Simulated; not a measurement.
# Au4, PBE: a self-consistent calculation at fixed positions

Program: an electronic-structure code (development build), plane waves with its own PAW datasets. The cell is a known structure type with other elements put in, then strained and with its atoms displaced. It was generated, and needn't be a real material.

## Input

Lengths are in Å, energies in eV and positions fractional. Keys for the starting density, mixing and convergence are left out.

```yaml
crystal:
  lattice:
    - [4.505634, 0.038766, 0.025851]
    - [0.038766, 4.491441, 0.019395]
    - [0.017885, 0.013419, 3.096152]
  atoms:
    - { symbol: Au, position: [0.969104, 0.05007, 0.026431] }
    - { symbol: Au, position: [0.470783, 0.47767, 0.136499] }
    - { symbol: Au, position: [0.007985, 0.496633, 0.617043] }
    - { symbol: Au, position: [0.54608, 0.027242, 0.37194] }
kpoints:
  mp_grid: { grid: [4, 4, 6], shift: [0.0, 0.0, 0.0] }
magnetization:
  spin_polarized: false
scf:
  occupations: { method: fermi_dirac }
  lower_state_search: "off"
hamiltonian:
  pseudopotentials: { kind: paw }
  xc: pbe
basis:
  ecutwfc: 420
```

## Result

- Free energy: -52591.0863 eV per cell, -13147.7716 eV per atom (its zero depends on the PAW datasets)
- Energy extrapolated to zero smearing: -52591.0738 eV per cell
- Valence electrons: 76
- k-points at the start of the run: 52
- Spin: not polarised

Electrons near each atom are the smooth valence density's integral over a sphere (radii in Å: Au 1.40). The spheres may overlap, only waves up to 11 Å⁻¹ are summed, and the values aren't ionic charges.

| Atom | Electrons |
|---|---|
| Au 1 | 18.52 |
| Au 2 | 18.49 |
| Au 3 | 18.20 |
| Au 4 | 18.77 |

Long-wave Fourier components of the smooth valence density, as its integral over the cell times exp(-iG·r), in electrons:

| h k l | d, Å | Re | Im |
|---|---|---|---|
| 1 0 0 | 4.505 | 0.59 | 3.71 |
| 0 1 0 | 4.491 | -0.82 | -9.67 |
| 1 1 0 | 3.208 | 0.57 | 8.33 |
| 1 -1 0 | 3.154 | -1.45 | 8.81 |
| 0 0 1 | 3.096 | 2.48 | -11.7 |
| 1 0 1 | 2.565 | 3.82 | 18.6 |
| 0 1 1 | 2.559 | 0.83 | -10.5 |
| 0 1 -1 | 2.539 | 6.09 | 5.22 |
| 1 0 -1 | 2.538 | 1.14 | -20.1 |
| 2 0 0 | 2.252 | 31.3 | 0.76 |
| 0 2 0 | 2.245 | 31.3 | -5.10 |
| 1 1 1 | 2.244 | 29.3 | -9.66 |
| 1 1 -1 | 2.212 | 20.1 | 5.51 |
| 1 -1 1 | 2.211 | 25.5 | -3.96 |

This state isn't known to be the ground state.
